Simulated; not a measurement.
# Cd2Ca4S8, r2SCAN: a self-consistent calculation at fixed positions

Program: an electronic-structure code (development build), plane waves with its own PAW datasets. The cell is a slab in vacuum. It was generated, and needn't be a real material.

## Input

Lengths are in Å, energies in eV and positions fractional. Keys for the starting density, mixing and convergence are left out.

```yaml
crystal:
  lattice:
    - [7.927401, 0.0, 0.0]
    - [3.917621, -6.851668, 0.0]
    - [0.0, 0.0, 17.859574]
  atoms:
    - { symbol: Cd, position: [0.110783, 0.0743, 0.068417] }
    - { symbol: Cd, position: [0.381893, 0.417467, 0.182595] }
    - { symbol: Ca, position: [0.935096, 0.913451, 0.328402] }
    - { symbol: Ca, position: [0.452056, 0.963097, 0.324718] }
    - { symbol: Ca, position: [0.90852, 0.48208, 0.307439] }
    - { symbol: Ca, position: [0.743604, 0.733005, 0.142135] }
    - { symbol: S, position: [0.587346, 0.60798, 0.215189] }
    - { symbol: S, position: [0.414966, 0.927079, 0.047617] }
    - { symbol: S, position: [0.602715, 0.069774, 0.235436] }
    - { symbol: S, position: [0.101776, 0.063465, 0.244632] }
    - { symbol: S, position: [0.067127, 0.603412, 0.229868] }
    - { symbol: S, position: [0.912107, 0.908507, 0.047877] }
    - { symbol: S, position: [0.386253, 0.445013, 0.032123] }
    - { symbol: S, position: [0.959609, 0.402656, 0.023217] }
kpoints:
  mp_grid: { grid: [3, 3, 1], shift: [0.5, 0.0, 0.0] }
magnetization:
  spin_polarized: false
scf:
  occupations: { method: fermi_dirac }
  lower_state_search: "off"
hamiltonian:
  pseudopotentials: { kind: paw }
  xc: r2scan
basis:
  ecutwfc: 500
```

## Result

- Free energy: -31073.8365 eV per cell, -2219.5597 eV per atom (its zero depends on the PAW datasets)
- Energy extrapolated to zero smearing: -31073.6272 eV per cell
- Valence electrons: 128
- k-points at the start of the run: 5
- Spin: not polarised

Electrons near each atom are the smooth valence density's integral over a sphere (radii in Å: Cd 1.40, Ca 1.40, S 1.32). The spheres may overlap, only waves up to 11 Å⁻¹ are summed, and the values aren't ionic charges.

| Atom | Electrons |
|---|---|
| Cd 1 | 19.00 |
| Cd 2 | 18.67 |
| Ca 3 | 8.44 |
| Ca 4 | 8.54 |
| Ca 5 | 8.57 |
| Ca 6 | 8.62 |
| S 7 | 5.36 |
| S 8 | 5.29 |
| S 9 | 5.40 |
| S 10 | 5.20 |
| S 11 | 5.53 |
| S 12 | 4.99 |
| S 13 | 4.82 |
| S 14 | 5.02 |

Long-wave Fourier components of the smooth valence density, as its integral over the cell times exp(-iG·r), in electrons:

| h k l | d, Å | Re | Im |
|---|---|---|---|
| 0 0 1 | 17.860 | 45.9 | -89.0 |
| 0 0 2 | 8.930 | -21.8 | -31.8 |
| 1 0 0 | 6.882 | 8.38 | -11.3 |
| 0 1 0 | 6.852 | 7.86 | -0.66 |
| 1 1 0 | 6.842 | -6.61 | -2.81 |
| 1 0 1 | 6.422 | 0.66 | -13.6 |
| 1 0 -1 | 6.422 | 9.17 | -13.8 |
| 0 1 1 | 6.397 | 4.90 | -7.33 |
| 0 1 -1 | 6.397 | 0.00 | -7.25 |
| 1 1 1 | 6.389 | 10.4 | -0.28 |
| 1 1 -1 | 6.389 | 0.08 | -14.9 |
| 0 0 3 | 5.953 | 12.0 | -2.59 |
| 1 0 2 | 5.451 | 0.18 | -1.52 |
| 1 0 -2 | 5.451 | 26.0 | -12.0 |

This state isn't known to be the ground state.
